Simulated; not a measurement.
# Ba2BiO6, PBE: a self-consistent calculation at fixed positions

Program: an electronic-structure code (development build), plane waves with its own PAW datasets. The cell is a crystal's, with a point defect. It was generated, and needn't be a real material.

## Input

Lengths are in Å, energies in eV and positions fractional. Keys for the starting density, mixing and convergence are left out.

```yaml
crystal:
  lattice:
    - [-0.079985, 6.115653, 0.013328]
    - [2.932162, -3.088512, 4.127505]
    - [3.172711, 3.007874, -4.333075]
  atoms:
    - { symbol: Ba, position: [0.249393, 0.722423, 0.223573] }
    - { symbol: Ba, position: [0.771719, 0.251816, 0.754446] }
    - { symbol: Bi, position: [0.984501, 0.923847, 0.983977] }
    - { symbol: O, position: [0.297681, 0.372136, 0.79972] }
    - { symbol: O, position: [0.699059, 0.693518, 0.243839] }
    - { symbol: O, position: [0.235959, 0.251915, 0.239412] }
    - { symbol: O, position: [0.326085, 0.760814, 0.699969] }
    - { symbol: O, position: [0.751335, 0.771063, 0.760238] }
    - { symbol: O, position: [0.761649, 0.260402, 0.293419] }
kpoints:
  mp_grid: { grid: [4, 4, 4], shift: [0.5, 0.5, 0.5] }
magnetization:
  spin_polarized: false
scf:
  occupations: { method: fermi_dirac }
  lower_state_search: "off"
hamiltonian:
  pseudopotentials: { kind: paw }
  xc: pbe
basis:
  ecutwfc: 420
```

## Result

- Free energy: -27693.8627 eV per cell, -3077.0959 eV per atom (its zero depends on the PAW datasets)
- Energy extrapolated to zero smearing: -27693.6486 eV per cell
- Valence electrons: 71
- k-points at the start of the run: 32
- Spin: not polarised

Electrons near each atom are the smooth valence density's integral over a sphere (radii in Å: Ba 1.40, Bi 1.40, O 0.95). The spheres may overlap, only waves up to 11 Å⁻¹ are summed, and the values aren't ionic charges.

| Atom | Electrons |
|---|---|
| Ba 1 | 7.39 |
| Ba 2 | 7.33 |
| Bi 3 | 12.97 |
| O 4 | 5.34 |
| O 5 | 5.47 |
| O 6 | 5.42 |
| O 7 | 5.39 |
| O 8 | 5.52 |
| O 9 | 5.36 |

Long-wave Fourier components of the smooth valence density, as its integral over the cell times exp(-iG·r), in electrons:

| h k l | d, Å | Re | Im |
|---|---|---|---|
| 0 0 1 | 5.119 | 12.0 | 0.82 |
| 1 0 0 | 4.962 | 7.12 | 1.65 |
| 1 -1 1 | 4.948 | 10.6 | -3.18 |
| 0 1 0 | 4.784 | 3.62 | 6.17 |
| 1 -1 0 | 4.372 | 8.87 | 3.28 |
| 1 0 1 | 4.260 | 8.05 | -2.22 |
| 0 1 -1 | 4.229 | 9.30 | 2.69 |
| 1 0 -1 | 3.124 | 7.97 | 0.32 |
| 1 -1 2 | 3.076 | 5.35 | -3.42 |
| 2 -1 1 | 3.057 | 6.58 | 0.94 |
| 0 1 1 | 3.046 | 2.31 | 4.24 |
| 1 -2 1 | 2.962 | 5.34 | -5.70 |
| 1 1 0 | 2.932 | 6.62 | 2.74 |
| 1 -1 -1 | 2.672 | 13.0 | -2.60 |

This state isn't known to be the ground state.
